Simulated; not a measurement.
# Sn4Ni4Y4, r2SCAN: a self-consistent calculation at fixed positions

Program: an electronic-structure code (development build), plane waves with its own PAW datasets. The cell is strained, with displaced atoms. It was generated, and needn't be a real material.

## Input

Lengths are in Å, energies in eV and positions fractional. Keys for the starting density, mixing and convergence are left out.

```yaml
crystal:
  lattice:
    - [7.571359, -0.031988, 0.089934]
    - [-0.019926, 4.462892, 0.012809]
    - [0.09685, 0.022144, 7.755104]
  atoms:
    - { symbol: Sn, position: [0.314365, 0.196908, 0.407008] }
    - { symbol: Sn, position: [0.217736, 0.74773, 0.918665] }
    - { symbol: Sn, position: [0.807441, 0.249405, 0.100841] }
    - { symbol: Sn, position: [0.680762, 0.703846, 0.569164] }
    - { symbol: Ni, position: [0.232805, 0.240161, 0.071697] }
    - { symbol: Ni, position: [0.305268, 0.739715, 0.587492] }
    - { symbol: Ni, position: [0.718423, 0.216615, 0.408806] }
    - { symbol: Ni, position: [0.84217, 0.734966, 0.908325] }
    - { symbol: "Y", position: [0.959192, 0.22453, 0.728473] }
    - { symbol: "Y", position: [0.501558, 0.765703, 0.210313] }
    - { symbol: "Y", position: [0.47391, 0.288711, 0.794776] }
    - { symbol: "Y", position: [0.046738, 0.747158, 0.304758] }
kpoints:
  mp_grid: { grid: [3, 4, 3], shift: [0.5, 0.0, 0.5] }
magnetization:
  spin_polarized: false
scf:
  occupations: { method: fermi_dirac, width: 0.1025 }
  lower_state_search: "off"
hamiltonian:
  pseudopotentials: { kind: paw }
  xc: r2scan
basis:
  ecutwfc: 500
```

## Result

- Free energy: -62981.4371 eV per cell, -5248.4531 eV per atom (its zero depends on the PAW datasets)
- Energy extrapolated to zero smearing: -62981.3322 eV per cell
- Valence electrons: 172
- k-points at the start of the run: 19
- Spin: not polarised

Electrons near each atom are the smooth valence density's integral over a sphere (radii in Å: Sn 1.40, Ni 1.38, Y 1.40). The spheres may overlap, only waves up to 11 Å⁻¹ are summed, and the values aren't ionic charges.

| Atom | Electrons |
|---|---|
| Sn 1 | 12.49 |
| Sn 2 | 12.52 |
| Sn 3 | 12.42 |
| Sn 4 | 12.43 |
| Ni 5 | 17.66 |
| Ni 6 | 17.64 |
| Ni 7 | 17.64 |
| Ni 8 | 17.52 |
| Y 9 | 8.82 |
| Y 10 | 8.86 |
| Y 11 | 8.84 |
| Y 12 | 8.79 |

Long-wave Fourier components of the smooth valence density, as its integral over the cell times exp(-iG·r), in electrons:

| h k l | d, Å | Re | Im |
|---|---|---|---|
| 0 0 1 | 7.753 | 0.49 | -1.03 |
| 1 0 0 | 7.569 | -1.89 | -4.54 |
| 1 0 1 | 5.484 | 23.0 | -2.37 |
| 1 0 -1 | 5.351 | 21.2 | -7.99 |
| 0 1 0 | 4.463 | 2.09 | 0.71 |
| 0 1 1 | 3.878 | -27.9 | -10.7 |
| 0 0 2 | 3.877 | 23.8 | 5.74 |
| 1 -1 0 | 3.859 | -4.54 | -5.24 |
| 0 1 -1 | 3.858 | 22.3 | 4.45 |
| 1 1 0 | 3.830 | 6.10 | -0.55 |
| 2 0 0 | 3.785 | -51.7 | 18.3 |
| 1 0 2 | 3.485 | -16.5 | 4.05 |
| 1 -1 1 | 3.465 | 19.7 | -0.42 |
| 1 1 1 | 3.458 | -19.4 | 7.94 |

This state isn't known to be the ground state.
